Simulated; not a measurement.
# HSnReCa, a composed functional: a self-consistent calculation at fixed positions

Program: an electronic-structure code (development build), plane waves with its own PAW datasets. The cell is a known structure type with other elements put in, then strained and with its atoms displaced. It was generated, and needn't be a real material.

## Input

Lengths are in Å, energies in eV and positions fractional. Keys for the starting density, mixing and convergence are left out.

```yaml
crystal:
  lattice:
    - [2.137088, 3.698594, 0.04005]
    - [-2.136376, 3.698182, 0.034778]
    - [0.005972, 0.048943, 4.833765]
  atoms:
    - { symbol: H, position: [0.695514, 0.655802, 0.990471] }
    - { symbol: Sn, position: [0.306524, 0.345169, 0.438759] }
    - { symbol: Re, position: [0.652948, 0.669189, 0.646373] }
    - { symbol: Ca, position: [0.003092, 0.968317, 0.987243] }
kpoints:
  mp_grid: { grid: [3, 3, 2], shift: [0, 0, 0] }
magnetization:
  spin_polarized: false
scf:
  occupations: { method: fermi_dirac }
hamiltonian:
  pseudopotentials: { kind: paw }
  xc: { preset: r2scan0, exx: 0.166 }
basis:
  ecutwfc: 500
```

## Result

The hybrid ran on the mesh above. Its free energy and density were then corrected to a 5×5×4 mesh, by adding the change that an r2SCAN run showed between the two meshes.

- Free energy: -18752.6359 eV per cell, -4688.1590 eV per atom (its zero depends on the PAW datasets)
- Valence electrons: 40
- k-points at the start of the run: 10
- Spin: not polarised

Electrons near each atom are the smooth valence density's integral over a sphere (radii in Å: H 0.66, Sn 1.40, Re 1.40, Ca 1.40). The spheres may overlap, only waves up to 11 Å⁻¹ are summed, and the values aren't ionic charges.

| Atom | Electrons |
|---|---|
| H 1 | 0.74 |
| Sn 2 | 12.50 |
| Re 3 | 13.78 |
| Ca 4 | 8.50 |

Long-wave Fourier components of the smooth valence density, as its integral over the cell times exp(-iG·r), in electrons:

| h k l | d, Å | Re | Im |
|---|---|---|---|
| 0 0 1 | 4.833 | -8.95 | 5.98 |
| 1 0 0 | 3.700 | -2.79 | -0.17 |
| 0 1 0 | 3.700 | -4.30 | 2.75 |
| 1 1 0 | 3.698 | -3.99 | -0.62 |
| 1 1 1 | 2.966 | 19.8 | -1.98 |
| 1 0 1 | 2.956 | 2.40 | 1.30 |
| 0 1 1 | 2.949 | 3.25 | 2.53 |
| 0 1 -1 | 2.927 | 19.7 | 4.58 |
| 1 0 -1 | 2.921 | 18.6 | 5.71 |
| 1 1 -1 | 2.909 | 3.12 | -0.59 |
| 0 0 2 | 2.417 | 8.23 | -0.57 |
| 1 -1 0 | 2.137 | 14.9 | 0.90 |
| 2 1 0 | 2.135 | 14.8 | 2.73 |
| 1 2 0 | 2.135 | 14.9 | 1.81 |

This state isn't known to be the ground state.
